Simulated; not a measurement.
# Al2LuGe2, r2SCAN: a self-consistent calculation at fixed positions

Program: an electronic-structure code (development build), plane waves with its own PAW datasets. The cell is strained, with displaced atoms. It was generated, and needn't be a real material.

## Input

Lengths are in Å, energies in eV and positions fractional. Keys for the starting density, mixing and convergence are left out.

```yaml
crystal:
  lattice:
    - [4.103389, 0.00017, 0.000454]
    - [-2.051547, 3.553893, 0.000179]
    - [0.000721, 0.000745, 6.525457]
  atoms:
    - { symbol: Al, position: [0.314792, 0.694336, 0.612879] }
    - { symbol: Al, position: [0.684163, 0.318618, 0.362859] }
    - { symbol: Lu, position: [0.956449, 0.982844, 0.005738] }
    - { symbol: Ge, position: [0.288496, 0.672107, 0.237462] }
    - { symbol: Ge, position: [0.679512, 0.32928, 0.748801] }
kpoints:
  mp_grid: { grid: [5, 5, 3], shift: [0.0, 0.0, 0.5] }
magnetization:
  spin_polarized: false
scf:
  occupations: { method: methfessel_paxton, width: 0.0103 }
  lower_state_search: "off"
hamiltonian:
  pseudopotentials: { kind: paw }
  xc: r2scan
basis:
  ecutwfc: 500
```

## Result

- Free energy: -24431.7401 eV per cell, -4886.3480 eV per atom (its zero depends on the PAW datasets)
- Energy extrapolated to zero smearing: -24431.7401 eV per cell
- Valence electrons: 59
- k-points at the start of the run: 38
- Spin: not polarised

Electrons near each atom are the smooth valence density's integral over a sphere (radii in Å: Al 1.40, Lu 1.40, Ge 1.40). The spheres may overlap, only waves up to 11 Å⁻¹ are summed, and the values aren't ionic charges.

| Atom | Electrons |
|---|---|
| Al 1 | 2.26 |
| Al 2 | 2.33 |
| Lu 3 | 22.90 |
| Ge 4 | 13.49 |
| Ge 5 | 13.38 |

Long-wave Fourier components of the smooth valence density, as its integral over the cell times exp(-iG·r), in electrons:

| h k l | d, Å | Re | Im |
|---|---|---|---|
| 0 0 1 | 6.526 | 20.5 | -1.01 |
| 0 1 0 | 3.554 | 7.87 | 2.09 |
| 1 0 0 | 3.554 | 10.3 | 4.38 |
| 1 -1 0 | 3.554 | 3.01 | 1.55 |
| 0 0 2 | 3.263 | -2.45 | -3.08 |
| 1 0 1 | 3.121 | -0.73 | 1.49 |
| 0 1 1 | 3.121 | 34.3 | 1.92 |
| 1 -1 1 | 3.121 | 31.6 | 4.39 |
| 0 1 -1 | 3.121 | 0.52 | 3.25 |
| 1 -1 -1 | 3.121 | 3.12 | 2.54 |
| 1 0 -1 | 3.121 | 34.8 | 6.48 |
| 1 0 2 | 2.404 | 18.8 | 3.78 |
| 0 1 2 | 2.404 | 23.8 | 1.25 |
| 1 -1 2 | 2.404 | 26.6 | 3.67 |

This state isn't known to be the ground state.
